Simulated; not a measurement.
# Re8, PBE with spin-orbit coupling: a self-consistent calculation at fixed positions

Program: an electronic-structure code (development build), plane waves with its own PAW datasets. The cell is strained, with displaced atoms. It was generated, and needn't be a real material.

## Input

Lengths are in Å, energies in eV and positions fractional. Keys for the starting density, mixing and convergence are left out.

```yaml
crystal:
  lattice:
    - [4.101642, 2.331224, -0.048529]
    - [-2.817697, 4.806674, 0.06853]
    - [-0.066849, 0.025297, 4.484609]
  atoms:
    - { symbol: Re, position: [0.145064, 0.23003, 0.238487], spin: 2, spin_axis: [-0.0149, 0.00564, 0.99987] }
    - { symbol: Re, position: [0.192114, 0.776942, 0.247757], spin: 2, spin_axis: [-0.0149, 0.00564, 0.99987] }
    - { symbol: Re, position: [0.637948, 0.008617, 0.233441], spin: 2, spin_axis: [-0.0149, 0.00564, 0.99987] }
    - { symbol: Re, position: [0.659534, 0.497711, 0.229857], spin: 2, spin_axis: [-0.0149, 0.00564, 0.99987] }
    - { symbol: Re, position: [0.327456, 0.499649, 0.786248], spin: 2, spin_axis: [-0.0149, 0.00564, 0.99987] }
    - { symbol: Re, position: [0.332962, 0.995535, 0.7674], spin: 2, spin_axis: [-0.0149, 0.00564, 0.99987] }
    - { symbol: Re, position: [0.823859, 0.2823, 0.757705], spin: 2, spin_axis: [-0.0149, 0.00564, 0.99987] }
    - { symbol: Re, position: [0.821927, 0.722718, 0.806718], spin: 2, spin_axis: [-0.0149, 0.00564, 0.99987] }
kpoints:
  mp_grid: { grid: [4, 3, 4], shift: [0.5, 0.0, 0.0] }
magnetization:
  noncollinear: true
  spin_orbit: true
scf:
  occupations: { method: cold, width: 0.043 }
hamiltonian:
  pseudopotentials: { kind: paw_fr }
  xc: pbe
basis:
  ecutwfc: 420
```

## Result

- Free energy: -87157.5297 eV per cell, -10894.6912 eV per atom (its zero depends on the PAW datasets)
- Energy extrapolated to zero smearing: -87157.5296 eV per cell
- Valence electrons: 120
- k-points at the start of the run: 48
- Spin: spinor wavefunctions, with every site's spin moment under 0.01 μB

Electrons near each atom are the smooth valence density's integral over a sphere (radii in Å: Re 1.40). The spheres may overlap, only waves up to 11 Å⁻¹ are summed, and the values aren't ionic charges.

| Atom | Electrons |
|---|---|
| Re 1 | 14.07 |
| Re 2 | 14.15 |
| Re 3 | 14.13 |
| Re 4 | 14.20 |
| Re 5 | 14.11 |
| Re 6 | 14.07 |
| Re 7 | 14.12 |
| Re 8 | 14.18 |

Long-wave Fourier components of the smooth valence density, as its integral over the cell times exp(-iG·r), in electrons:

| h k l | d, Å | Re | Im |
|---|---|---|---|
| 0 1 0 | 5.570 | -0.99 | -0.54 |
| 1 0 0 | 4.717 | -3.50 | -0.90 |
| 0 0 1 | 4.483 | 12.0 | -0.90 |
| 1 -1 0 | 3.623 | -3.63 | -4.15 |
| 1 1 0 | 3.577 | 0.34 | -8.71 |
| 0 1 1 | 3.535 | -2.32 | -3.92 |
| 0 1 -1 | 3.451 | -1.48 | 8.28 |
| 1 0 -1 | 3.283 | 0.64 | 0.55 |
| 1 0 1 | 3.217 | -1.93 | 2.64 |
| 1 -1 -1 | 2.862 | 1.39 | 0.12 |
| 1 1 1 | 2.796 | -3.43 | -1.97 |
| 1 1 -1 | 2.795 | -0.76 | 3.44 |
| 0 2 0 | 2.785 | 1.71 | 0.97 |
| 1 -1 1 | 2.776 | 3.68 | -1.49 |

This state isn't known to be the ground state.
